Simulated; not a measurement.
# ReN2F6, r2SCAN: a self-consistent calculation at fixed positions

Program: an electronic-structure code (development build), plane waves with its own PAW datasets. The cell is strained, with displaced atoms. It was generated, and needn't be a real material.

## Input

Lengths are in Å, energies in eV and positions fractional. Keys for the starting density, mixing and convergence are left out.

```yaml
crystal:
  lattice:
    - [3.001395, 5.194978, 0.002772]
    - [-2.994967, 5.191267, 0.004559]
    - [-0.001391, 0.003293, 4.66575]
  atoms:
    - { symbol: Re, position: [0.02406, 0.005161, 0.008791] }
    - { symbol: "N", position: [0.696956, 0.614318, 0.713937] }
    - { symbol: "N", position: [0.348394, 0.298726, 0.318353] }
    - { symbol: F, position: [0.311779, 0.856428, 0.255283] }
    - { symbol: F, position: [0.826973, 0.340422, 0.207918] }
    - { symbol: F, position: [0.83906, 0.857129, 0.214835] }
    - { symbol: F, position: [0.162493, 0.1324, 0.783441] }
    - { symbol: F, position: [0.112248, 0.71065, 0.811731] }
    - { symbol: F, position: [0.670718, 0.176401, 0.804206] }
kpoints:
  mp_grid: { grid: [4, 4, 4], shift: [0.5, 0.0, 0.5] }
magnetization:
  spin_polarized: false
scf:
  occupations: { method: gaussian, width: 0.2122 }
  lower_state_search: "off"
hamiltonian:
  pseudopotentials: { kind: paw }
  xc: r2scan
basis:
  ecutwfc: 500
```

## Result

- Free energy: -16489.3870 eV per cell, -1832.1541 eV per atom (its zero depends on the PAW datasets)
- Energy extrapolated to zero smearing: -16489.1137 eV per cell
- Valence electrons: 67
- k-points at the start of the run: 32
- Spin: not polarised

Electrons near each atom are the smooth valence density's integral over a sphere (radii in Å: Re 1.40, N 1.02, F 0.96). The spheres may overlap, only waves up to 11 Å⁻¹ are summed, and the values aren't ionic charges.

| Atom | Electrons |
|---|---|
| Re 1 | 14.52 |
| N 2 | 3.97 |
| N 3 | 3.98 |
| F 4 | 6.68 |
| F 5 | 6.64 |
| F 6 | 6.66 |
| F 7 | 6.79 |
| F 8 | 6.73 |
| F 9 | 6.62 |

Long-wave Fourier components of the smooth valence density, as its integral over the cell times exp(-iG·r), in electrons:

| h k l | d, Å | Re | Im |
|---|---|---|---|
| 1 0 0 | 5.196 | 16.6 | 0.21 |
| 1 1 0 | 5.193 | 16.1 | -2.74 |
| 0 1 0 | 5.190 | 17.1 | -1.25 |
| 0 0 1 | 4.666 | 16.9 | -1.00 |
| 1 1 1 | 3.473 | 9.09 | 0.76 |
| 0 1 1 | 3.472 | 13.8 | -1.63 |
| 1 0 1 | 3.472 | 14.7 | 2.15 |
| 1 0 -1 | 3.471 | 10.8 | -0.21 |
| 1 1 -1 | 3.468 | 14.8 | 0.03 |
| 0 1 -1 | 3.468 | 8.10 | 0.92 |
| 2 1 0 | 3.000 | 2.70 | -0.65 |
| 1 -1 0 | 2.998 | 3.63 | -9.07 |
| 1 2 0 | 2.997 | 3.42 | -0.07 |
| 2 0 0 | 2.598 | -9.15 | -2.51 |

This state isn't known to be the ground state.
